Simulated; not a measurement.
# ScO3H6, r2SCAN: a self-consistent calculation at fixed positions

Program: an electronic-structure code (development build), plane waves with its own PAW datasets. The system is an isolated atom, molecule or cluster in a periodic box.

## Input

Lengths are in Å, energies in eV and positions fractional. Keys for the starting density, mixing and convergence are left out.

```yaml
crystal:
  lattice:
    - [15.130508, 0.0, 0.0]
    - [0.0, 15.130508, 0.0]
    - [0.0, 0.0, 15.130508]
  atoms:
    - { symbol: Sc, position: [0.5, 0.5, 0.5] }
    - { symbol: O, position: [0.66037321, 0.5, 0.5] }
    - { symbol: H, position: [0.698838542, 0.5, 0.551287109] }
    - { symbol: H, position: [0.698838542, 0.5, 0.448712891] }
    - { symbol: O, position: [0.419813395, 0.638887274, 0.5] }
    - { symbol: H, position: [0.400580729, 0.672199228, 0.551287109] }
    - { symbol: H, position: [0.400580729, 0.672199228, 0.448712891] }
    - { symbol: O, position: [0.419813395, 0.361112726, 0.5] }
    - { symbol: H, position: [0.400580729, 0.327800772, 0.551287109] }
    - { symbol: H, position: [0.400580729, 0.327800772, 0.448712891] }
kpoints:
  mp_grid: { grid: [1, 1, 1], shift: [0.0, 0.0, 0.0] }
magnetization:
  spin_polarized: false
scf:
  occupations: { method: fermi_dirac }
  lower_state_search: "off"
hamiltonian:
  pseudopotentials: { kind: paw }
  xc: r2scan
basis:
  ecutwfc: 500
```

## Result

- Free energy: -3938.6512 eV per cell, -393.8651 eV per atom (its zero depends on the PAW datasets)
- Energy extrapolated to zero smearing: -3938.5193 eV per cell
- Valence electrons: 35
- k-points at the start of the run: 1
- Spin: not polarised

Electrons near each atom are the smooth valence density's integral over a sphere (radii in Å: Sc 1.40, O 0.95, H 0.66). The spheres may overlap, only waves up to 11 Å⁻¹ are summed, and the values aren't ionic charges.

| Atom | Electrons |
|---|---|
| Sc 1 | 9.29 |
| O 2 | 6.00 |
| H 3 | 1.03 |
| H 4 | 1.03 |
| O 5 | 6.00 |
| H 6 | 1.03 |
| H 7 | 1.03 |
| O 8 | 6.00 |
| H 9 | 1.03 |
| H 10 | 1.03 |

Long-wave Fourier components of the smooth valence density, as its integral over the cell times exp(-iG·r), in electrons:

| h k l | d, Å | Re | Im |
|---|---|---|---|
| 0 0 1 | 15.130 | -33.8 | 0.00 |
| 0 1 0 | 15.130 | -28.1 | 0.00 |
| 1 0 0 | 15.130 | -28.1 | -1.08 |
| 0 1 1 | 10.699 | 27.2 | 0.00 |
| 0 1 -1 | 10.699 | 27.2 | 0.00 |
| 1 0 1 | 10.699 | 27.2 | 1.04 |
| 1 0 -1 | 10.699 | 27.2 | 1.04 |
| 1 1 0 | 10.699 | 22.3 | -1.95 |
| 1 -1 0 | 10.699 | 22.3 | -1.95 |
| 1 1 1 | 8.736 | -21.6 | 1.89 |
| 1 1 -1 | 8.736 | -21.6 | 1.89 |
| 1 -1 1 | 8.736 | -21.6 | 1.89 |
| 1 -1 -1 | 8.736 | -21.6 | 1.89 |
| 0 0 2 | 7.565 | 31.0 | 0.00 |

This state isn't known to be the ground state.
